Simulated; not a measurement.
# F13I2, r2SCAN: a self-consistent calculation at fixed positions

Program: an electronic-structure code (development build), plane waves with its own PAW datasets. The cell is a crystal's, with a point defect. It was generated, and needn't be a real material.

## Input

Lengths are in Å, energies in eV and positions fractional. Keys for the starting density, mixing and convergence are left out.

```yaml
crystal:
  lattice:
    - [-8.970446, -0.013325, 0.033585]
    - [-0.018559, -4.324106, 3.069355]
    - [-0.005035, 4.331933, 3.080662]
  atoms:
    - { symbol: F, position: [0.924405, 0.170104, 0.339536] }
    - { symbol: F, position: [0.068567, 0.342669, 0.163381] }
    - { symbol: F, position: [0.576877, 0.666099, 0.830454] }
    - { symbol: F, position: [0.429934, 0.829668, 0.652772] }
    - { symbol: I, position: [0.994621, 0.985395, 0.990642] }
    - { symbol: I, position: [0.492845, 0.494051, 0.518741] }
    - { symbol: F, position: [0.16598, 0.915171, 0.146486] }
    - { symbol: F, position: [0.340599, 0.423232, 0.654332] }
    - { symbol: F, position: [0.665816, 0.663878, 0.404284] }
    - { symbol: F, position: [0.002282, 0.307483, 0.302873] }
    - { symbol: F, position: [0.495825, 0.801653, 0.804841] }
    - { symbol: F, position: [0.88974, 0.932186, 0.26129] }
    - { symbol: F, position: [0.113462, 0.264947, 0.936149] }
    - { symbol: F, position: [0.618704, 0.427679, 0.751699] }
    - { symbol: F, position: [0.382563, 0.757055, 0.427754] }
kpoints:
  mp_grid: { grid: [2, 4, 4], shift: [0.0, 0.0, 0.0] }
magnetization:
  spin_polarized: false
scf:
  occupations: { method: fermi_dirac, width: 0.0182 }
  lower_state_search: "off"
hamiltonian:
  pseudopotentials: { kind: paw }
  xc: r2scan
basis:
  ecutwfc: 500
```

## Result

- Free energy: -25438.7272 eV per cell, -1695.9151 eV per atom (its zero depends on the PAW datasets)
- Energy extrapolated to zero smearing: -25438.7235 eV per cell
- Valence electrons: 125
- k-points at the start of the run: 20
- Spin: not polarised

Electrons near each atom are the smooth valence density's integral over a sphere (radii in Å: F 0.96, I 1.40). The spheres may overlap, only waves up to 11 Å⁻¹ are summed, and the values aren't ionic charges.

| Atom | Electrons |
|---|---|
| F 1 | 8.85 |
| F 2 | 9.33 |
| F 3 | 9.00 |
| F 4 | 9.22 |
| I 5 | 16.68 |
| I 6 | 18.37 |
| F 7 | 6.83 |
| F 8 | 7.00 |
| F 9 | 6.76 |
| F 10 | 9.86 |
| F 11 | 9.81 |
| F 12 | 7.48 |
| F 13 | 7.53 |
| F 14 | 7.47 |
| F 15 | 7.53 |

Long-wave Fourier components of the smooth valence density, as its integral over the cell times exp(-iG·r), in electrons:

| h k l | d, Å | Re | Im |
|---|---|---|---|
| 1 0 0 | 8.970 | -3.13 | -5.64 |
| 0 0 1 | 5.019 | -5.64 | -1.52 |
| 0 1 0 | 5.007 | -4.29 | 6.72 |
| 2 0 0 | 4.485 | 46.6 | -3.22 |
| 1 0 1 | 4.389 | 38.9 | -42.9 |
| 1 1 0 | 4.387 | 32.1 | -34.7 |
| 1 0 -1 | 4.372 | 33.9 | 34.8 |
| 1 -1 0 | 4.357 | 39.7 | 31.1 |
| 0 1 -1 | 4.328 | 37.7 | 7.96 |
| 1 1 -1 | 3.903 | -7.28 | 0.01 |
| 1 -1 1 | 3.893 | 7.11 | -2.28 |
| 2 1 0 | 3.354 | -5.44 | 11.2 |
| 2 0 1 | 3.352 | 6.93 | -18.5 |
| 2 0 -1 | 3.337 | -2.95 | -24.6 |

This state isn't known to be the ground state.
